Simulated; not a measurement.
# Sr2F2Zn2P2, a composed functional: a self-consistent calculation at fixed positions

Program: an electronic-structure code (development build), plane waves with its own PAW datasets. The cell is strained, with displaced atoms. It was generated, and needn't be a real material.

## Input

Lengths are in Å, energies in eV and positions fractional. Keys for the starting density, mixing and convergence are left out.

```yaml
crystal:
  lattice:
    - [4.129319, 0.058105, -0.032566]
    - [0.058105, 4.041481, 0.024245]
    - [-0.072792, 0.054193, 8.835609]
  atoms:
    - { symbol: Sr, position: [0.242471, 0.242661, 0.351989] }
    - { symbol: Sr, position: [0.75128, 0.748559, 0.658711] }
    - { symbol: F, position: [0.250197, 0.758844, 0.500735] }
    - { symbol: F, position: [0.749198, 0.243075, 0.498031] }
    - { symbol: Zn, position: [0.250784, 0.754247, 0.997519] }
    - { symbol: Zn, position: [0.741517, 0.257818, 0.999252] }
    - { symbol: P, position: [0.748572, 0.744913, 0.162565] }
    - { symbol: P, position: [0.24222, 0.264618, 0.834355] }
kpoints:
  mp_grid: { grid: [4, 5, 2], shift: [0.0, 0.0, 0.5] }
magnetization:
  spin_polarized: false
scf:
  occupations: { method: cold, width: 0.0381 }
  lower_state_search: "off"
hamiltonian:
  pseudopotentials: { kind: paw }
  xc: { exchange: { slater: 0.21, rpw86: 0.79 }, correlation: pbe }
total_charge: 2
basis:
  ecutwfc: 420
```

## Result

- Free energy: -16882.8150 eV per cell, -2110.3519 eV per atom (its zero depends on the PAW datasets)
- Energy extrapolated to zero smearing: -16882.8146 eV per cell
- Valence electrons: 66
- k-points at the start of the run: 20
- Spin: not polarised

Electrons near each atom are the smooth valence density's integral over a sphere (radii in Å: Sr 1.40, F 0.96, Zn 1.40, P 1.39). The spheres may overlap, only waves up to 11 Å⁻¹ are summed, and the values aren't ionic charges.

| Atom | Electrons |
|---|---|
| Sr 1 | 8.01 |
| Sr 2 | 7.97 |
| F 3 | 6.68 |
| F 4 | 6.68 |
| Zn 5 | 11.20 |
| Zn 6 | 11.20 |
| P 7 | 4.21 |
| P 8 | 4.24 |

Long-wave Fourier components of the smooth valence density, as its integral over the cell times exp(-iG·r), in electrons:

| h k l | d, Å | Re | Im |
|---|---|---|---|
| 0 0 1 | 8.834 | 3.35 | 0.56 |
| 0 0 2 | 4.417 | 25.2 | 0.78 |
| 1 0 0 | 4.128 | -0.14 | -0.02 |
| 0 1 0 | 4.040 | 0.27 | 0.01 |
| 1 0 -1 | 3.763 | 4.36 | 0.41 |
| 1 0 1 | 3.716 | -5.63 | 0.29 |
| 0 1 1 | 3.692 | -6.51 | -0.02 |
| 0 1 -1 | 3.657 | 4.29 | 0.75 |
| 1 0 -2 | 3.041 | -12.7 | -0.80 |
| 0 1 2 | 3.000 | 12.2 | -0.36 |
| 1 0 2 | 2.991 | 11.1 | -0.26 |
| 0 1 -2 | 2.963 | -11.1 | -0.67 |
| 0 0 3 | 2.945 | 11.1 | -0.62 |
| 1 1 0 | 2.929 | 15.2 | -0.70 |

This state isn't known to be the ground state.
